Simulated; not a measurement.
# V2P2, PBE with spin-orbit coupling: a self-consistent calculation at fixed positions

Program: an electronic-structure code (development build), plane waves with its own PAW datasets. The cell is a known structure type with other elements put in, at an estimated volume. It was generated, and needn't be a real material.

## Input

Lengths are in Å, energies in eV and positions fractional. Keys for the starting density, mixing and convergence are left out.

```yaml
crystal:
  lattice:
    - [0.0, 3.19387, 0.0]
    - [3.19387, 0.0, 0.0]
    - [1.596935, 1.596935, -5.4656]
  atoms:
    - { symbol: V, position: [0.0, 0.0, 0.0], spin: 2, spin_axis: [0.27003, 0.27003, -0.92421] }
    - { symbol: V, position: [0.75, 0.25, 0.5], spin: 2, spin_axis: [0.27003, 0.27003, -0.92421] }
    - { symbol: P, position: [0.5, 0.5, 0.0] }
    - { symbol: P, position: [0.25, 0.75, 0.5] }
kpoints:
  mp_grid: { grid: [6, 6, 4], shift: [0.5, 0.5, 0.5] }
magnetization:
  noncollinear: true
  spin_orbit: true
scf:
  occupations: { method: gaussian, width: 0.0155 }
hamiltonian:
  pseudopotentials: { kind: paw_fr }
  xc: pbe
basis:
  ecutwfc: 420
```

## Result

- Free energy: -7337.1479 eV per cell, -1834.2870 eV per atom (its zero depends on the PAW datasets)
- Energy extrapolated to zero smearing: -7337.1475 eV per cell
- Valence electrons: 36
- k-points at the start of the run: 42
- Spin: spinor wavefunctions
- Total spin moment of the cell: about (0.1, 0.1, -0.3) μB

Electrons near each atom are the smooth valence density's integral over a sphere (radii in Å: V 1.40, P 1.39). The spheres may overlap, only waves up to 11 Å⁻¹ are summed, and the values aren't ionic charges. The spin moments are the program's own, under a smooth weight round each atom that overlaps its neighbours', so an atom can show some of a neighbour's spin and they needn't add up to the total.

| Atom | Electrons | Spin moment (x, y, z), μB |
|---|---|---|
| V 1 | 12.70 | 0.04, 0.04, -0.12 |
| V 2 | 12.70 | 0.04, 0.04, -0.12 |
| P 3 | 5.02 | 0.01, 0.01, -0.02 |
| P 4 | 5.02 | 0.01, 0.01, -0.02 |

Long-wave Fourier components of the smooth valence density, as the integral over the cell of the density times exp(-iG·r), in electrons:

| h k l | d, Å | Re | Im |
|---|---|---|---|
| 0 1 0 | 3.066 | 6.66 | -6.66 |
| 0 1 1 | 3.066 | 6.66 | 6.66 |
| 1 0 0 | 3.066 | 6.66 | 6.66 |
| 1 0 1 | 3.066 | 6.66 | -6.66 |
| 0 0 2 | 2.733 | 18.4 | 0.00 |
| 0 1 2 | 2.402 | 5.98 | -5.98 |
| 0 1 -1 | 2.402 | 5.98 | 5.98 |
| 1 0 2 | 2.402 | 5.98 | 5.98 |
| 1 0 -1 | 2.402 | 5.98 | -5.98 |
| 1 1 0 | 2.087 | 12.7 | 0.00 |
| 1 1 2 | 2.087 | 12.7 | 0.00 |
| 1 -1 1 | 2.087 | 12.7 | 0.00 |
| 1 -1 -1 | 2.087 | 12.7 | 0.00 |
| 0 1 3 | 1.804 | 4.87 | 4.87 |

This state isn't known to be the ground state.
